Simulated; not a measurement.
# Be, PBE: a self-consistent calculation at fixed positions

Program: an electronic-structure code (development build), plane waves with its own PAW datasets. The system is an isolated atom, molecule or cluster in a periodic box.

## Input

Lengths are in Å, energies in eV and positions fractional. Keys for the starting density, mixing and convergence are left out.

```yaml
crystal:
  lattice:
    - [9.137346, 0.0, 0.0]
    - [0.0, 9.127476, 0.0]
    - [0.0, 0.0, 6.445875]
  atoms:
    - { symbol: Be, position: [0.401723, 0.090675, 0.442833] }
kpoints:
  mp_grid: { grid: [1, 1, 1], shift: [0.0, 0.0, 0.0] }
magnetization:
  spin_polarized: false
scf:
  occupations: { method: fermi_dirac }
  lower_state_search: "off"
hamiltonian:
  pseudopotentials: { kind: paw }
  xc: pbe
basis:
  ecutwfc: 420
```

## Result

- Free energy: -89.0972 eV per cell, -89.0972 eV per atom (its zero depends on the PAW datasets)
- Energy extrapolated to zero smearing: -89.0972 eV per cell
- Valence electrons: 2
- k-points at the start of the run: 1
- Spin: not polarised

Electrons near each atom are the smooth valence density's integral over a sphere (radii in Å: Be 1.31). The spheres may overlap, only waves up to 11 Å⁻¹ are summed, and the values aren't ionic charges.

| Atom | Electrons |
|---|---|
| Be 1 | 1.03 |

Long-wave Fourier components of the smooth valence density, as its integral over the cell times exp(-iG·r), in electrons:

| h k l | d, Å | Re | Im |
|---|---|---|---|
| 1 0 0 | 9.137 | -1.36 | -0.97 |
| 0 1 0 | 9.127 | 1.41 | -0.90 |
| 1 1 0 | 6.458 | -1.40 | -0.07 |
| 1 -1 0 | 6.458 | -0.52 | -1.30 |
| 0 0 1 | 6.446 | -1.29 | -0.48 |
| 1 0 1 | 5.267 | 0.65 | 0.96 |
| 1 0 -1 | 5.267 | 1.12 | 0.30 |
| 0 1 1 | 5.265 | -1.13 | 0.24 |
| 0 1 -1 | 5.265 | -0.69 | 0.93 |
| 2 0 0 | 4.569 | 0.33 | 0.94 |
| 0 2 0 | 4.564 | 0.42 | -0.91 |
| 1 1 1 | 4.562 | 0.90 | 0.39 |
| 1 1 -1 | 4.562 | 0.93 | -0.30 |
| 1 -1 1 | 4.562 | 0.02 | 0.98 |

This state isn't known to be the ground state.
